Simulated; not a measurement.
# F12Ba2Pb2, PBE: a self-consistent calculation at fixed positions

Program: an electronic-structure code (development build), plane waves with its own PAW datasets. The cell is a slab in vacuum. It was generated, and needn't be a real material.

## Input

Lengths are in Å, energies in eV and positions fractional. Keys for the starting density, mixing and convergence are left out.

```yaml
crystal:
  lattice:
    - [5.017924, 0.0, 0.0]
    - [-0.619884, -4.816877, 0.0]
    - [0.0, 0.0, 21.674688]
  atoms:
    - { symbol: F, position: [0.202228, 0.768768, 0.106404] }
    - { symbol: F, position: [0.064022, 0.551838, 0.33711] }
    - { symbol: F, position: [0.790904, 0.164747, 0.108218] }
    - { symbol: F, position: [0.647669, 0.97154, 0.335668] }
    - { symbol: F, position: [0.258434, 0.257588, 0.014924] }
    - { symbol: F, position: [0.124187, 0.050333, 0.243081] }
    - { symbol: F, position: [0.593941, 0.954534, 0.212781] }
    - { symbol: F, position: [0.461908, 0.750013, 0.439728] }
    - { symbol: F, position: [0.677692, 0.655933, 0.082918] }
    - { symbol: F, position: [0.538737, 0.454711, 0.305985] }
    - { symbol: F, position: [0.011233, 0.540251, 0.212997] }
    - { symbol: F, position: [0.866698, 0.33391, 0.440858] }
    - { symbol: Ba, position: [0.406303, 0.352274, 0.161188] }
    - { symbol: Ba, position: [0.265963, 0.141456, 0.391584] }
    - { symbol: Pb, position: [0.9748, 0.947202, 0.04876] }
    - { symbol: Pb, position: [0.829338, 0.755396, 0.277053] }
kpoints:
  mp_grid: { grid: [4, 4, 1], shift: [0.0, 0.0, 0.0] }
magnetization:
  spin_polarized: false
scf:
  occupations: { method: fermi_dirac }
  lower_state_search: "off"
hamiltonian:
  pseudopotentials: { kind: paw }
  xc: pbe
basis:
  ecutwfc: 420
```

## Result

- Free energy: -45415.1423 eV per cell, -2838.4464 eV per atom (its zero depends on the PAW datasets)
- Energy extrapolated to zero smearing: -45414.9563 eV per cell
- Valence electrons: 132
- k-points at the start of the run: 10
- Spin: not polarised

Electrons near each atom are the smooth valence density's integral over a sphere (radii in Å: F 0.96, Ba 1.40, Pb 1.40). The spheres may overlap, only waves up to 11 Å⁻¹ are summed, and the values aren't ionic charges.

| Atom | Electrons |
|---|---|
| F 1 | 6.74 |
| F 2 | 6.69 |
| F 3 | 6.75 |
| F 4 | 6.75 |
| F 5 | 6.63 |
| F 6 | 6.71 |
| F 7 | 6.70 |
| F 8 | 6.53 |
| F 9 | 6.69 |
| F 10 | 6.71 |
| F 11 | 6.72 |
| F 12 | 6.51 |
| Ba 13 | 7.37 |
| Ba 14 | 7.35 |
| Pb 15 | 12.36 |
| Pb 16 | 12.45 |

Long-wave Fourier components of the smooth valence density, as the integral over the cell of the density times exp(-iG·r), in electrons:

| h k l | d, Å | Re | Im |
|---|---|---|---|
| 0 0 1 | 21.675 | 13.1 | -89.1 |
| 0 0 2 | 10.837 | -11.2 | -3.91 |
| 0 0 3 | 7.225 | 13.4 | -20.3 |
| 0 0 4 | 5.419 | 1.82 | -15.4 |
| 1 0 0 | 4.977 | 9.29 | 6.59 |
| 1 0 1 | 4.851 | 18.4 | -7.55 |
| 1 0 -1 | 4.851 | 1.47 | 1.84 |
| 0 1 0 | 4.817 | 7.22 | 7.43 |
| 0 1 1 | 4.702 | 18.6 | -2.31 |
| 0 1 -1 | 4.702 | 0.14 | 2.88 |
| 1 0 2 | 4.523 | 1.89 | -14.1 |
| 1 0 -2 | 4.523 | 1.35 | -2.87 |
| 0 1 2 | 4.402 | 6.45 | -15.2 |
| 0 1 -2 | 4.402 | 2.31 | -3.34 |

This state isn't known to be the ground state.
